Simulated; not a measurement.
# Sn2Cl8Li2, a composed functional: a self-consistent calculation at fixed positions

Program: an electronic-structure code (development build), plane waves with its own PAW datasets. The cell is disordered. It was generated, and needn't be a real material.

## Input

Lengths are in Å, energies in eV and positions fractional. Keys for the starting density, mixing and convergence are left out.

```yaml
crystal:
  lattice:
    - [6.958236, -0.700696, 0.580765]
    - [-0.066738, 8.133264, 0.238862]
    - [0.412505, 1.170787, 5.930478]
  atoms:
    - { symbol: Sn, position: [0.184334, 0.086015, 0.210967] }
    - { symbol: Sn, position: [0.110907, 0.629221, 0.265791] }
    - { symbol: Cl, position: [0.576649, 0.081639, 0.42412] }
    - { symbol: Cl, position: [0.883785, 0.403985, 0.738438] }
    - { symbol: Cl, position: [0.174485, 0.186855, 0.681816] }
    - { symbol: Cl, position: [0.545284, 0.397508, 0.51986] }
    - { symbol: Cl, position: [0.283964, 0.470727, 0.873067] }
    - { symbol: Cl, position: [0.439278, 0.821036, 0.836855] }
    - { symbol: Cl, position: [0.653072, 0.559167, 0.039097] }
    - { symbol: Cl, position: [0.527701, 0.747379, 0.36789] }
    - { symbol: Li, position: [0.779775, 0.024289, 0.976804] }
    - { symbol: Li, position: [0.022619, 0.77746, 0.732023] }
kpoints:
  mp_grid: { grid: [3, 3, 3], shift: [0.0, 0.5, 0.5] }
magnetization:
  spin_polarized: false
scf:
  occupations: { method: fermi_dirac }
  lower_state_search: "off"
hamiltonian:
  pseudopotentials: { kind: paw }
  xc: { exchange: { rpbe: 0.58, rpw86: 0.42 }, correlation: lyp }
basis:
  ecutwfc: 420
```

## Result

- Free energy: -21222.1087 eV per cell, -1768.5091 eV per atom (its zero depends on the PAW datasets)
- Energy extrapolated to zero smearing: -21221.9457 eV per cell
- Valence electrons: 90
- k-points at the start of the run: 14
- Spin: not polarised

Electrons near each atom are the smooth valence density's integral over a sphere (radii in Å: Sn 1.40, Cl 1.28, Li 1.40). The spheres may overlap, only waves up to 11 Å⁻¹ are summed, and the values aren't ionic charges.

| Atom | Electrons |
|---|---|
| Sn 1 | 11.83 |
| Sn 2 | 11.85 |
| Cl 3 | 6.04 |
| Cl 4 | 6.07 |
| Cl 5 | 6.11 |
| Cl 6 | 6.01 |
| Cl 7 | 6.07 |
| Cl 8 | 6.12 |
| Cl 9 | 6.03 |
| Cl 10 | 6.05 |
| Li 11 | 2.18 |
| Li 12 | 2.20 |

Long-wave Fourier components of the smooth valence density, as its integral over the cell times exp(-iG·r), in electrons:

| h k l | d, Å | Re | Im |
|---|---|---|---|
| 0 1 0 | 7.859 | -6.91 | 1.57 |
| 1 0 0 | 6.891 | -3.74 | -15.8 |
| 0 0 1 | 5.835 | -1.24 | -7.29 |
| 1 -1 0 | 5.579 | -0.49 | -1.32 |
| 0 1 1 | 5.332 | 5.58 | -1.33 |
| 1 1 0 | 4.858 | -3.12 | -9.68 |
| 1 0 1 | 4.845 | -1.76 | -5.52 |
| 1 1 1 | 4.322 | 5.42 | -5.45 |
| 0 1 -1 | 4.228 | -10.0 | 11.0 |
| 1 0 -1 | 4.143 | 12.0 | 0.36 |
| 1 -1 -1 | 4.119 | 13.1 | 3.04 |
| 1 -1 1 | 3.951 | -2.03 | 4.55 |
| 0 2 0 | 3.929 | 6.36 | -14.6 |
| 0 2 1 | 3.692 | -17.5 | -5.68 |

This state isn't known to be the ground state.
